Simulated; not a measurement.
# Rh5Re, PBE: a self-consistent calculation at fixed positions

Program: an electronic-structure code (development build), plane waves with its own PAW datasets. The cell is a known structure type with other elements put in, at an estimated volume. It was generated, and needn't be a real material.

## Input

Lengths are in Å, energies in eV and positions fractional. Keys for the starting density, mixing and convergence are left out.

```yaml
crystal:
  lattice:
    - [2.43583087, 4.21897908, 0.0]
    - [-2.43583087, 4.21897908, 0.0]
    - [0.0, 0.0, 4.06666377]
  atoms:
    - { symbol: Rh, position: [0.3333, 0.3334, 0.0] }
    - { symbol: Rh, position: [0.6666, 0.6667, 0.0] }
    - { symbol: Re, position: [0.0, 0.0, 0.0] }
    - { symbol: Rh, position: [0.5, 0.5, 0.5] }
    - { symbol: Rh, position: [0.5, 0.0, 0.5] }
    - { symbol: Rh, position: [0.0, 0.5, 0.5] }
kpoints:
  mp_grid: { grid: [4, 4, 5], shift: [0.0, 0.0, 0.0] }
magnetization:
  spin_polarized: false
scf:
  occupations: { method: fermi_dirac }
  lower_state_search: "off"
hamiltonian:
  pseudopotentials: { kind: paw }
  xc: pbe
basis:
  ecutwfc: 420
```

## Result

- Free energy: -42877.3764 eV per cell, -7146.2294 eV per atom (its zero depends on the PAW datasets)
- Energy extrapolated to zero smearing: -42877.2462 eV per cell
- Valence electrons: 100
- k-points at the start of the run: 21
- Spin: not polarised

Electrons near each atom are the smooth valence density's integral over a sphere (radii in Å: Rh 1.40, Re 1.40). The spheres may overlap, only waves up to 11 Å⁻¹ are summed, and the values aren't ionic charges.

| Atom | Electrons |
|---|---|
| Rh 1 | 16.88 |
| Rh 2 | 16.88 |
| Re 3 | 13.21 |
| Rh 4 | 16.97 |
| Rh 5 | 16.97 |
| Rh 6 | 16.97 |

Long-wave Fourier components of the smooth valence density, as its integral over the cell times exp(-iG·r), in electrons:

| h k l | d, Å | Re | Im |
|---|---|---|---|
| 0 1 0 | 4.219 | -15.7 | 0.00 |
| 1 0 0 | 4.219 | -15.7 | 0.00 |
| 1 1 0 | 4.219 | -15.7 | 0.00 |
| 0 0 1 | 4.067 | -2.47 | 0.00 |
| 0 1 1 | 2.928 | 7.87 | 0.00 |
| 0 1 -1 | 2.928 | 7.87 | 0.00 |
| 1 0 1 | 2.928 | 7.87 | 0.00 |
| 1 0 -1 | 2.928 | 7.87 | 0.00 |
| 1 1 1 | 2.928 | 7.88 | 0.00 |
| 1 1 -1 | 2.928 | 7.88 | 0.00 |
| 1 -1 0 | 2.436 | 14.8 | 0.01 |
| 1 2 0 | 2.436 | 14.8 | -0.01 |
| 2 1 0 | 2.436 | 14.8 | 0.01 |
| 0 2 0 | 2.110 | 19.3 | 0.00 |

This state isn't known to be the ground state.
